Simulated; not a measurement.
# Ge2Sc2Au2, PBE: a self-consistent calculation at fixed positions

Program: an electronic-structure code (development build), plane waves with its own PAW datasets. The cell is a known structure type with other elements put in, then strained and with its atoms displaced. It was generated, and needn't be a real material.

## Input

Lengths are in Å, energies in eV and positions fractional. Keys for the starting density, mixing and convergence are left out.

```yaml
crystal:
  lattice:
    - [4.328727, -0.024247, 0.121932]
    - [-2.185362, 3.735022, -0.098782]
    - [0.19815, -0.07096, 7.075071]
  atoms:
    - { symbol: Ge, position: [0.334077, 0.662258, 0.288614] }
    - { symbol: Ge, position: [0.672093, 0.344479, 0.800019] }
    - { symbol: Sc, position: [0.016976, 0.010177, 0.991863] }
    - { symbol: Sc, position: [0.004024, 0.016642, 0.494006] }
    - { symbol: Au, position: [0.314557, 0.653995, 0.692137] }
    - { symbol: Au, position: [0.659721, 0.322012, 0.199427] }
kpoints:
  mp_grid: { grid: [5, 5, 3], shift: [0.0, 0.5, 0.0] }
magnetization:
  spin_polarized: false
scf:
  occupations: { method: fermi_dirac }
  lower_state_search: "off"
hamiltonian:
  pseudopotentials: { kind: paw }
  xc: pbe
basis:
  ecutwfc: 420
```

## Result

- Free energy: -39164.4591 eV per cell, -6527.4098 eV per atom (its zero depends on the PAW datasets)
- Energy extrapolated to zero smearing: -39164.4367 eV per cell
- Valence electrons: 88
- k-points at the start of the run: 38
- Spin: not polarised

Electrons near each atom are the smooth valence density's integral over a sphere (radii in Å: Ge 1.40, Sc 1.40, Au 1.40). The spheres may overlap, only waves up to 11 Å⁻¹ are summed, and the values aren't ionic charges.

| Atom | Electrons |
|---|---|
| Ge 1 | 13.15 |
| Ge 2 | 13.15 |
| Sc 3 | 9.50 |
| Sc 4 | 9.48 |
| Au 5 | 18.04 |
| Au 6 | 18.08 |

Long-wave Fourier components of the smooth valence density, as the integral over the cell of the density times exp(-iG·r), in electrons:

| h k l | d, Å | Re | Im |
|---|---|---|---|
| 0 0 1 | 7.066 | 0.14 | -0.38 |
| 1 -1 0 | 3.756 | -9.94 | 0.16 |
| 0 1 0 | 3.722 | -10.8 | -2.06 |
| 1 0 0 | 3.722 | -8.60 | -1.83 |
| 0 0 2 | 3.533 | -24.2 | -4.29 |
| 1 -1 1 | 3.400 | -3.07 | -13.0 |
| 1 0 1 | 3.346 | 3.38 | 14.3 |
| 0 1 -1 | 3.320 | 4.53 | -10.1 |
| 0 1 1 | 3.267 | -3.64 | -13.2 |
| 1 0 -1 | 3.242 | -4.45 | 9.42 |
| 1 -1 -1 | 3.239 | 2.82 | -13.0 |
| 1 -1 2 | 2.652 | 28.4 | 3.57 |
| 1 0 2 | 2.613 | 23.6 | 2.09 |
| 0 1 -2 | 2.588 | 25.7 | -2.84 |

This state isn't known to be the ground state.
